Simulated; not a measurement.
# Al4Ga3P6, r2SCAN: a self-consistent calculation at fixed positions

Program: an electronic-structure code (development build), plane waves with its own PAW datasets. The cell is a crystal's, with a point defect. It was generated, and needn't be a real material.

## Input

Lengths are in Å, energies in eV and positions fractional. Keys for the starting density, mixing and convergence are left out.

```yaml
crystal:
  lattice:
    - [3.903419, 0.00835, 4.50858]
    - [3.667548, 0.079215, -4.301393]
    - [1.932099, 8.796927, -2.220593]
  atoms:
    - { symbol: Al, position: [0.751827, 0.306039, 0.870352] }
    - { symbol: Al, position: [0.255145, 0.797322, 0.874259] }
    - { symbol: Al, position: [0.758909, 0.182678, 0.127456] }
    - { symbol: Al, position: [0.24742, 0.695119, 0.129765] }
    - { symbol: Ga, position: [0.491427, 0.134577, 0.722129] }
    - { symbol: Ga, position: [0.999287, 0.647706, 0.727999] }
    - { symbol: Ga, position: [0.995359, 0.358837, 0.276982] }
    - { symbol: P, position: [0.246028, 0.256305, 0.001189] }
    - { symbol: P, position: [0.739042, 0.737344, 0.002183] }
    - { symbol: P, position: [0.497573, 0.313589, 0.362366] }
    - { symbol: P, position: [0.993747, 0.82486, 0.362202] }
    - { symbol: P, position: [0.986177, 0.181882, 0.624371] }
    - { symbol: P, position: [0.504131, 0.695429, 0.636873] }
kpoints:
  mp_grid: { grid: [3, 4, 2], shift: [0.0, 0.5, 0.0] }
magnetization:
  spin_polarized: false
scf:
  occupations: { method: fermi_dirac }
  lower_state_search: "off"
hamiltonian:
  pseudopotentials: { kind: paw }
  xc: r2scan
basis:
  ecutwfc: 500
```

## Result

- Free energy: -18074.1743 eV per cell, -1390.3211 eV per atom (its zero depends on the PAW datasets)
- Energy extrapolated to zero smearing: -18074.0247 eV per cell
- Valence electrons: 81
- k-points at the start of the run: 12
- Spin: not polarised

Electrons near each atom are the smooth valence density's integral over a sphere (radii in Å: Al 1.40, Ga 1.40, P 1.39). The spheres may overlap, only waves up to 11 Å⁻¹ are summed, and the values aren't ionic charges.

| Atom | Electrons |
|---|---|
| Al 1 | 2.23 |
| Al 2 | 2.33 |
| Al 3 | 2.03 |
| Al 4 | 2.01 |
| Ga 5 | 12.01 |
| Ga 6 | 12.04 |
| Ga 7 | 12.02 |
| P 8 | 4.02 |
| P 9 | 4.01 |
| P 10 | 3.88 |
| P 11 | 3.91 |
| P 12 | 3.95 |
| P 13 | 3.93 |

Long-wave Fourier components of the smooth valence density, as its integral over the cell times exp(-iG·r), in electrons:

| h k l | d, Å | Re | Im |
|---|---|---|---|
| 0 0 1 | 8.755 | -2.05 | 11.8 |
| 1 0 0 | 5.895 | 11.5 | 0.27 |
| 0 1 1 | 5.366 | -9.55 | 9.46 |
| 0 1 0 | 5.279 | -6.32 | -8.05 |
| 1 0 1 | 4.906 | -1.04 | -11.4 |
| 1 0 -1 | 4.874 | -2.29 | 10.8 |
| 0 0 2 | 4.377 | -25.7 | -3.04 |
| 1 -1 -1 | 4.284 | -14.9 | 7.82 |
| 1 -1 0 | 4.250 | -13.9 | -8.12 |
| 0 1 2 | 4.094 | 7.93 | 3.60 |
| 0 1 -1 | 3.980 | 8.74 | -5.29 |
| 1 1 1 | 3.713 | -17.2 | -8.04 |
| 1 1 0 | 3.678 | -16.7 | 6.82 |
| 1 -1 -2 | 3.542 | 19.3 | 6.68 |

This state isn't known to be the ground state.
